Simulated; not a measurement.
# K2Li2S2O8, PBE: a self-consistent calculation at fixed positions

Program: an electronic-structure code (development build), plane waves with its own PAW datasets. The cell is strained, with displaced atoms. It was generated, and needn't be a real material.

## Input

Lengths are in Å, energies in eV and positions fractional. Keys for the starting density, mixing and convergence are left out.

```yaml
crystal:
  lattice:
    - [2.584169, 4.447414, -0.029447]
    - [-2.443773, 4.366356, -0.065655]
    - [0.060187, -0.091269, 8.712851]
  atoms:
    - { symbol: K, position: [0.017063, 0.995098, 0.996666] }
    - { symbol: K, position: [0.002331, 0.989837, 0.501663] }
    - { symbol: Li, position: [0.334475, 0.336782, 0.305328] }
    - { symbol: Li, position: [0.656303, 0.664944, 0.810125] }
    - { symbol: S, position: [0.331131, 0.32807, 0.707891] }
    - { symbol: S, position: [0.664785, 0.681661, 0.210136] }
    - { symbol: O, position: [0.33214, 0.338473, 0.546691] }
    - { symbol: O, position: [0.65672, 0.67402, 0.044846] }
    - { symbol: O, position: [0.36152, 0.061924, 0.752528] }
    - { symbol: O, position: [0.929725, 0.422938, 0.262045] }
    - { symbol: O, position: [0.587186, 0.360827, 0.758989] }
    - { symbol: O, position: [0.641742, 0.947798, 0.264005] }
    - { symbol: O, position: [0.052943, 0.578023, 0.757634] }
    - { symbol: O, position: [0.42968, 0.627129, 0.260104] }
kpoints:
  mp_grid: { grid: [4, 4, 2], shift: [0.5, 0.0, 0.0] }
magnetization:
  spin_polarized: false
scf:
  occupations: { method: fermi_dirac }
  lower_state_search: "off"
hamiltonian:
  pseudopotentials: { kind: paw }
  xc: pbe
basis:
  ecutwfc: 420
```

## Result

- Free energy: -9832.2395 eV per cell, -702.3028 eV per atom (its zero depends on the PAW datasets)
- Energy extrapolated to zero smearing: -9832.2395 eV per cell
- Valence electrons: 84
- k-points at the start of the run: 16
- Spin: not polarised

Electrons near each atom are the smooth valence density's integral over a sphere (radii in Å: K 1.40, Li 1.40, S 1.32, O 0.95). The spheres may overlap, only waves up to 11 Å⁻¹ are summed, and the values aren't ionic charges.

| Atom | Electrons |
|---|---|
| K 1 | 7.82 |
| K 2 | 7.82 |
| Li 3 | 4.01 |
| Li 4 | 4.05 |
| S 5 | 11.96 |
| S 6 | 11.80 |
| O 7 | 6.10 |
| O 8 | 6.04 |
| O 9 | 6.23 |
| O 10 | 6.11 |
| O 11 | 6.01 |
| O 12 | 6.19 |
| O 13 | 6.11 |
| O 14 | 6.06 |

Long-wave Fourier components of the smooth valence density, as the integral over the cell of the density times exp(-iG·r), in electrons:

| h k l | d, Å | Re | Im |
|---|---|---|---|
| 0 0 1 | 8.711 | -0.62 | 0.32 |
| 1 0 0 | 4.427 | -4.84 | 0.01 |
| 1 1 0 | 4.404 | -4.06 | -0.26 |
| 0 0 2 | 4.355 | -19.4 | -2.53 |
| 0 1 0 | 4.306 | -4.37 | 0.38 |
| 1 1 -1 | 3.965 | 10.9 | -11.6 |
| 1 0 1 | 3.950 | 11.3 | 10.9 |
| 1 0 -1 | 3.943 | -11.8 | 9.69 |
| 1 1 1 | 3.897 | -10.2 | -12.0 |
| 0 1 -1 | 3.896 | -10.9 | 10.7 |
| 0 1 1 | 3.825 | 11.2 | 10.9 |
| 1 1 -2 | 3.131 | 15.3 | -2.33 |
| 1 0 2 | 3.108 | 14.4 | 0.53 |
| 1 0 -2 | 3.102 | 16.2 | -3.54 |

This state isn't known to be the ground state.
